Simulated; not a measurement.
# Ba3V2O8, r2SCAN +U: a self-consistent calculation at fixed positions

Program: an electronic-structure code (development build), plane waves with its own PAW datasets. The cell is strained, with displaced atoms. It was generated, and needn't be a real material.

## Input

Lengths are in Å, energies in eV and positions fractional. Keys for the starting density, mixing and convergence are left out.

```yaml
crystal:
  lattice:
    - [2.85820457, 1.58870742, 7.07438777]
    - [-2.74878813, 1.55936478, 7.03671903]
    - [0.02929674, -3.34400879, 7.1016331]
  atoms:
    - { symbol: Ba, position: [0.0112427, 0.99779869, 0.00143015] }
    - { symbol: Ba, position: [0.79882566, 0.79857512, 0.80487504] }
    - { symbol: Ba, position: [0.20228757, 0.20244121, 0.22928184] }
    - { symbol: V, position: [0.59212757, 0.58870989, 0.57936942] }
    - { symbol: V, position: [0.42096946, 0.37032883, 0.422266] }
    - { symbol: O, position: [0.66960382, 0.65362978, 0.67763139] }
    - { symbol: O, position: [0.32434991, 0.33500102, 0.33569191] }
    - { symbol: O, position: [0.70644566, 0.26782633, 0.72292112] }
    - { symbol: O, position: [0.71767155, 0.74429512, 0.2403335] }
    - { symbol: O, position: [0.21960105, 0.74352685, 0.72924732] }
    - { symbol: O, position: [0.27613184, 0.74408251, 0.27556315] }
    - { symbol: O, position: [0.75621472, 0.27094573, 0.27633355] }
    - { symbol: O, position: [0.27718647, 0.28442336, 0.74631205] }
kpoints:
  mp_grid: { grid: [4, 4, 4], shift: [0.0, 0.0, 0.0] }
magnetization:
  spin_polarized: false
scf:
  occupations: { method: fermi_dirac }
  lower_state_search: "off"
hamiltonian:
  pseudopotentials: { kind: paw }
  xc: r2scan
  hubbard:
    projectors: all-electron-ortho-atomic
    sites: [{ species: V, l: d, u_eff: 2.29 }]
basis:
  ecutwfc: 500
```

## Result

- Free energy: -28288.5171 eV per cell, -2176.0398 eV per atom (its zero depends on the PAW datasets)
- Energy extrapolated to zero smearing: -28288.5171 eV per cell
- Valence electrons: 104
- k-points at the start of the run: 36
- Spin: not polarised

Electrons near each atom are the smooth valence density's integral over a sphere (radii in Å: Ba 1.40, V 1.40, O 0.95). The spheres may overlap, only waves up to 11 Å⁻¹ are summed, and the values aren't ionic charges.

| Atom | Electrons |
|---|---|
| Ba 1 | 7.36 |
| Ba 2 | 7.38 |
| Ba 3 | 7.39 |
| V 4 | 15.89 |
| V 5 | 16.12 |
| O 6 | 5.71 |
| O 7 | 5.92 |
| O 8 | 6.01 |
| O 9 | 5.86 |
| O 10 | 5.75 |
| O 11 | 5.73 |
| O 12 | 5.85 |
| O 13 | 5.87 |

Eigenvalues of the Hubbard occupation matrices (for one spin):

- V 4 3d: 0.29 0.29 0.35 0.36 0.39
- V 5 3d: 0.28 0.29 0.36 0.37 0.38

Long-wave Fourier components of the smooth valence density, as the integral over the cell of the density times exp(-iG·r), in electrons:

| h k l | d, Å | Re | Im |
|---|---|---|---|
| 1 1 1 | 7.069 | -0.12 | 1.15 |
| 0 0 1 | 4.810 | -17.6 | -0.04 |
| 1 0 0 | 4.770 | -16.2 | 0.03 |
| 0 1 0 | 4.705 | -15.1 | -1.80 |
| 1 0 1 | 4.445 | 11.3 | 0.96 |
| 0 1 1 | 4.439 | 9.25 | 1.84 |
| 1 1 0 | 4.429 | 8.88 | 1.27 |
| 1 1 2 | 3.639 | -15.1 | -2.09 |
| 2 1 1 | 3.600 | -16.2 | -1.35 |
| 1 2 1 | 3.542 | -18.4 | -2.49 |
| 2 2 2 | 3.535 | -25.3 | -3.39 |
| 2 1 2 | 3.226 | 17.4 | -1.58 |
| 1 2 2 | 3.201 | 19.8 | 1.43 |
| 2 2 1 | 3.183 | 19.4 | 0.06 |

This state isn't known to be the ground state.
